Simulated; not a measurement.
# TlSc3B, r2SCAN: a self-consistent calculation at fixed positions

Program: an electronic-structure code (development build), plane waves with its own PAW datasets. The cell is strained, with displaced atoms. It was generated, and needn't be a real material.

## Input

Lengths are in Å, energies in eV and positions fractional. Keys for the starting density, mixing and convergence are left out.

```yaml
crystal:
  lattice:
    - [4.463948, 0.035085, -0.034192]
    - [0.035085, 4.650571, -0.029113]
    - [-0.034192, -0.029113, 4.445545]
  atoms:
    - { symbol: Tl, position: [0.987268, 0.023082, 0.010396] }
    - { symbol: Sc, position: [0.992265, 0.484342, 0.48978] }
    - { symbol: Sc, position: [0.50708, 0.012093, 0.479365] }
    - { symbol: Sc, position: [0.519685, 0.491674, 0.978604] }
    - { symbol: B, position: [0.491067, 0.483657, 0.484194] }
kpoints:
  mp_grid: { grid: [4, 4, 4], shift: [0.5, 0.0, 0.5] }
magnetization:
  spin_polarized: false
scf:
  occupations: { method: fermi_dirac, width: 0.1204 }
  lower_state_search: "off"
hamiltonian:
  pseudopotentials: { kind: paw }
  xc: r2scan
basis:
  ecutwfc: 500
```

## Result

- Free energy: -18038.6638 eV per cell, -3607.7328 eV per atom (its zero depends on the PAW datasets)
- Energy extrapolated to zero smearing: -18038.5872 eV per cell
- Valence electrons: 49
- k-points at the start of the run: 32
- Spin: not polarised

Electrons near each atom are the smooth valence density's integral over a sphere (radii in Å: Tl 1.40, Sc 1.40, B 1.15). The spheres may overlap, only waves up to 11 Å⁻¹ are summed, and the values aren't ionic charges.

| Atom | Electrons |
|---|---|
| Tl 1 | 11.53 |
| Sc 2 | 9.73 |
| Sc 3 | 9.65 |
| Sc 4 | 9.74 |
| B 5 | 3.14 |

Long-wave Fourier components of the smooth valence density, as its integral over the cell times exp(-iG·r), in electrons:

| h k l | d, Å | Re | Im |
|---|---|---|---|
| 0 1 0 | 4.650 | -1.03 | -3.62 |
| 1 0 0 | 4.463 | -0.94 | 2.43 |
| 0 0 1 | 4.445 | -0.97 | -1.35 |
| 1 1 0 | 3.245 | 2.72 | -0.84 |
| 0 1 -1 | 3.233 | 2.76 | 1.58 |
| 1 -1 0 | 3.196 | 2.28 | 0.50 |
| 0 1 1 | 3.193 | 2.40 | -1.69 |
| 1 0 -1 | 3.174 | 2.55 | 1.64 |
| 1 0 1 | 3.126 | 2.44 | 0.09 |
| 1 1 -1 | 2.646 | 21.3 | -2.16 |
| 1 -1 -1 | 2.597 | 20.6 | -1.02 |
| 1 1 1 | 2.596 | 21.0 | 0.51 |
| 1 -1 1 | 2.592 | 20.9 | 1.61 |
| 0 2 0 | 2.325 | 20.0 | -0.38 |

This state isn't known to be the ground state.
